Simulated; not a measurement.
# O8Ag2La2Mg2, r2SCAN: a self-consistent calculation at fixed positions

Program: an electronic-structure code (development build), plane waves with its own PAW datasets. The cell is a known structure type with other elements put in, then strained and with its atoms displaced. It was generated, and needn't be a real material.

## Input

Lengths are in Å, energies in eV and positions fractional. Keys for the starting density, mixing and convergence are left out.

```yaml
crystal:
  lattice:
    - [3.778376, 0.09178, -0.057919]
    - [0.09178, 3.715749, -0.065152]
    - [-0.205193, -0.23082, 13.630767]
  atoms:
    - { symbol: O, position: [0.992216, 0.000793, 0.241654] }
    - { symbol: O, position: [0.511115, 0.510646, 0.242105] }
    - { symbol: O, position: [0.485031, 0.508439, 0.755762] }
    - { symbol: O, position: [0.009518, 0.003613, 0.7554] }
    - { symbol: Ag, position: [0.001125, 0.501967, 0.586555] }
    - { symbol: Ag, position: [0.493374, 0.975635, 0.416608] }
    - { symbol: La, position: [0.990134, 0.483128, 0.891853] }
    - { symbol: La, position: [0.480124, 0.997554, 0.107449] }
    - { symbol: Mg, position: [0.987619, 0.488569, 0.274706] }
    - { symbol: Mg, position: [0.499016, 0.982187, 0.721996] }
    - { symbol: O, position: [0.995244, 0.511036, 0.078673] }
    - { symbol: O, position: [0.506789, 0.993544, 0.919742] }
    - { symbol: O, position: [0.001617, 0.486676, 0.405401] }
    - { symbol: O, position: [0.507567, 0.002356, 0.59422] }
kpoints:
  mp_grid: { grid: [5, 5, 2], shift: [0.5, 0.0, 0.0] }
magnetization:
  spin_polarized: false
scf:
  occupations: { method: gaussian, width: 0.1103 }
  lower_state_search: "off"
hamiltonian:
  pseudopotentials: { kind: paw }
  xc: r2scan
basis:
  ecutwfc: 500
```

## Result

- Free energy: -36141.9998 eV per cell, -2581.5714 eV per atom (its zero depends on the PAW datasets)
- Energy extrapolated to zero smearing: -36141.9605 eV per cell
- Valence electrons: 128
- k-points at the start of the run: 26
- Spin: not polarised

Electrons near each atom are the smooth valence density's integral over a sphere (radii in Å: O 0.95, Ag 1.40, La 1.40, Mg 1.40). The spheres may overlap, only waves up to 11 Å⁻¹ are summed, and the values aren't ionic charges.

| Atom | Electrons |
|---|---|
| O 1 | 5.62 |
| O 2 | 5.62 |
| O 3 | 5.62 |
| O 4 | 5.61 |
| Ag 5 | 17.66 |
| Ag 6 | 17.65 |
| La 7 | 8.11 |
| La 8 | 8.11 |
| Mg 9 | 10.92 |
| Mg 10 | 10.96 |
| O 11 | 5.62 |
| O 12 | 5.62 |
| O 13 | 5.51 |
| O 14 | 5.53 |

Long-wave Fourier components of the smooth valence density, as its integral over the cell times exp(-iG·r), in electrons:

| h k l | d, Å | Re | Im |
|---|---|---|---|
| 0 0 1 | 13.620 | -17.4 | 0.37 |
| 0 0 2 | 6.810 | -9.24 | -0.97 |
| 0 0 3 | 4.540 | 3.13 | 0.14 |
| 1 0 0 | 3.774 | 0.05 | -0.09 |
| 0 1 0 | 3.711 | -0.12 | 2.70 |
| 1 0 -1 | 3.664 | -0.62 | 5.03 |
| 0 1 -1 | 3.611 | -0.17 | -6.20 |
| 1 0 1 | 3.610 | 1.29 | -4.25 |
| 0 1 1 | 3.550 | -0.13 | 3.25 |
| 0 0 4 | 3.405 | -3.43 | 1.49 |
| 1 0 -2 | 3.342 | -0.18 | 8.50 |
| 0 1 -2 | 3.305 | 0.68 | -8.36 |
| 1 0 2 | 3.261 | -0.85 | -9.48 |
| 0 1 2 | 3.214 | 0.30 | 9.23 |

This state isn't known to be the ground state.
